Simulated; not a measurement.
# Sn6Rh6Er6, PBE: a self-consistent calculation at fixed positions

Program: an electronic-structure code (development build), plane waves with its own PAW datasets. The cell is strained, with displaced atoms. It was generated, and needn't be a real material.

## Input

Lengths are in Å, energies in eV and positions fractional. Keys for the starting density, mixing and convergence are left out.

```yaml
crystal:
  lattice:
    - [7.276285, -0.009985, 0.035122]
    - [-3.629439, 6.716889, 3.891223]
    - [0.034703, 0.324208, 7.249248]
  atoms:
    - { symbol: Sn, position: [0.265319, 0.988374, 0.256056] }
    - { symbol: Sn, position: [0.250518, 0.984314, 0.765946] }
    - { symbol: Sn, position: [0.759639, 0.747897, 0.354649] }
    - { symbol: Sn, position: [0.735574, 0.745042, 0.886953] }
    - { symbol: Sn, position: [0.0171, 0.268602, 0.105828] }
    - { symbol: Sn, position: [0.986953, 0.247781, 0.642266] }
    - { symbol: Rh, position: [0.67308, 0.347467, 0.071005] }
    - { symbol: Rh, position: [0.669058, 0.355735, 0.557356] }
    - { symbol: Rh, position: [0.327236, 0.656857, 0.423948] }
    - { symbol: Rh, position: [0.338781, 0.667346, 0.902176] }
    - { symbol: Er, position: [0.57472, 0.005445, 0.99489] }
    - { symbol: Er, position: [0.580515, 0.997932, 0.484686] }
    - { symbol: Er, position: [0.400518, 0.379134, 0.324203] }
    - { symbol: Er, position: [0.38108, 0.401807, 0.77392] }
    - { symbol: Er, position: [0.999893, 0.582478, 0.205645] }
    - { symbol: Er, position: [0.015238, 0.617284, 0.688316] }
    - { symbol: Rh, position: [0.98578, 0.980695, 0.994558] }
    - { symbol: Rh, position: [0.988575, 0.015471, 0.482207] }
kpoints:
  mp_grid: { grid: [3, 3, 3], shift: [0.5, 0.0, 0.5] }
magnetization:
  spin_polarized: false
scf:
  occupations: { method: fermi_dirac }
  lower_state_search: "off"
hamiltonian:
  pseudopotentials: { kind: paw }
  xc: pbe
basis:
  ecutwfc: 420
```

## Result

- Free energy: -147089.1634 eV per cell, -8171.6202 eV per atom (its zero depends on the PAW datasets)
- Energy extrapolated to zero smearing: -147087.5432 eV per cell
- Valence electrons: 318
- k-points at the start of the run: 14
- Spin: not polarised

Electrons near each atom are the smooth valence density's integral over a sphere (radii in Å: Sn 1.40, Rh 1.40, Er 1.40). The spheres may overlap, only waves up to 11 Å⁻¹ are summed, and the values aren't ionic charges.

| Atom | Electrons |
|---|---|
| Sn 1 | 12.54 |
| Sn 2 | 12.57 |
| Sn 3 | 12.61 |
| Sn 4 | 12.52 |
| Sn 5 | 12.54 |
| Sn 6 | 12.57 |
| Rh 7 | 16.33 |
| Rh 8 | 16.44 |
| Rh 9 | 16.45 |
| Rh 10 | 16.41 |
| Er 11 | 20.19 |
| Er 12 | 20.20 |
| Er 13 | 20.22 |
| Er 14 | 20.23 |
| Er 15 | 20.22 |
| Er 16 | 20.22 |
| Rh 17 | 16.82 |
| Rh 18 | 16.56 |

Long-wave Fourier components of the smooth valence density, as its integral over the cell times exp(-iG·r), in electrons:

| h k l | d, Å | Re | Im |
|---|---|---|---|
| 0 1 1 | 6.574 | 3.06 | 2.13 |
| 0 1 0 | 6.530 | -4.12 | 1.63 |
| 1 -1 0 | 6.365 | -5.98 | -2.26 |
| 1 0 0 | 6.347 | -2.63 | -5.79 |
| 0 0 1 | 6.101 | -4.86 | -0.45 |
| 1 0 1 | 5.153 | 11.0 | 3.82 |
| 1 -1 -1 | 5.103 | 4.49 | -1.11 |
| 1 1 1 | 4.170 | -6.91 | 0.80 |
| 1 -2 -1 | 4.153 | -0.13 | -7.54 |
| 1 -1 1 | 3.932 | -9.47 | 3.01 |
| 1 0 -1 | 3.901 | -3.69 | 3.56 |
| 0 2 1 | 3.883 | 1.67 | -1.58 |
| 1 -2 0 | 3.741 | 7.48 | 31.1 |
| 1 1 0 | 3.731 | 7.08 | 29.0 |

This state isn't known to be the ground state.
